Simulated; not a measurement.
# LuAl8Fe4, PBE: a self-consistent calculation at fixed positions

Program: an electronic-structure code (development build), plane waves with its own PAW datasets. The cell is strained, with displaced atoms. It was generated, and needn't be a real material.

## Input

Lengths are in Å, energies in eV and positions fractional. Keys for the starting density, mixing and convergence are left out.

```yaml
crystal:
  lattice:
    - [-0.021266, -0.001544, 4.956249]
    - [4.224469, -4.226058, 2.461067]
    - [4.291673, 4.271996, -2.497854]
  atoms:
    - { symbol: Lu, position: [0.982953, 0.985308, 0.007266] }
    - { symbol: Al, position: [0.485221, 0.750441, 0.745879] }
    - { symbol: Al, position: [0.28501, 0.214054, 0.778716] }
    - { symbol: Al, position: [0.45768, 0.271205, 0.178559] }
    - { symbol: Al, position: [0.76495, 0.767004, 0.257692] }
    - { symbol: Al, position: [0.996893, 0.398636, 0.359322] }
    - { symbol: Al, position: [0.330442, 0.641514, 0.320465] }
    - { symbol: Al, position: [0.020468, 0.659986, 0.672227] }
    - { symbol: Al, position: [0.615881, 0.348443, 0.629263] }
    - { symbol: Fe, position: [0.538874, 0.988771, 0.4766] }
    - { symbol: Fe, position: [0.57361, 0.482978, 0.982451] }
    - { symbol: Fe, position: [0.026432, 0.051236, 0.523329] }
    - { symbol: Fe, position: [0.019589, 0.513021, 0.057517] }
kpoints:
  mp_grid: { grid: [4, 3, 3], shift: [0.5, 0.0, 0.5] }
magnetization:
  spin_polarized: false
scf:
  occupations: { method: fermi_dirac }
  lower_state_search: "off"
hamiltonian:
  pseudopotentials: { kind: paw }
  xc: pbe
basis:
  ecutwfc: 420
```

## Result

- Free energy: -36953.8612 eV per cell, -2842.6047 eV per atom (its zero depends on the PAW datasets)
- Energy extrapolated to zero smearing: -36953.6569 eV per cell
- Valence electrons: 113
- k-points at the start of the run: 18
- Spin: not polarised

Electrons near each atom are the smooth valence density's integral over a sphere (radii in Å: Lu 1.40, Al 1.40, Fe 1.40). The spheres may overlap, only waves up to 11 Å⁻¹ are summed, and the values aren't ionic charges.

| Atom | Electrons |
|---|---|
| Lu 1 | 22.93 |
| Al 2 | 2.62 |
| Al 3 | 2.73 |
| Al 4 | 2.92 |
| Al 5 | 2.91 |
| Al 6 | 2.73 |
| Al 7 | 2.82 |
| Al 8 | 2.50 |
| Al 9 | 2.55 |
| Fe 10 | 16.02 |
| Fe 11 | 16.37 |
| Fe 12 | 16.11 |
| Fe 13 | 16.71 |

Long-wave Fourier components of the smooth valence density, as its integral over the cell times exp(-iG·r), in electrons:

| h k l | d, Å | Re | Im |
|---|---|---|---|
| 0 0 1 | 6.047 | 18.2 | -4.60 |
| 0 1 0 | 5.982 | 16.7 | -1.42 |
| 1 0 -1 | 4.300 | 18.8 | 8.84 |
| 1 1 -1 | 4.282 | 16.5 | -3.13 |
| 1 0 0 | 4.280 | 20.0 | 6.58 |
| 1 1 0 | 4.268 | 16.2 | -0.65 |
| 0 1 1 | 4.258 | -28.1 | 7.16 |
| 0 1 -1 | 4.248 | -31.4 | 1.00 |
| 1 0 -2 | 3.039 | 19.2 | 24.6 |
| 1 1 -2 | 3.031 | 16.9 | -3.76 |
| 0 0 2 | 3.024 | 56.3 | -7.10 |
| 1 -1 -1 | 3.022 | 14.5 | -18.6 |
| 1 0 1 | 3.018 | 17.0 | 1.50 |
| 1 1 1 | 3.015 | 21.0 | 13.1 |

This state isn't known to be the ground state.
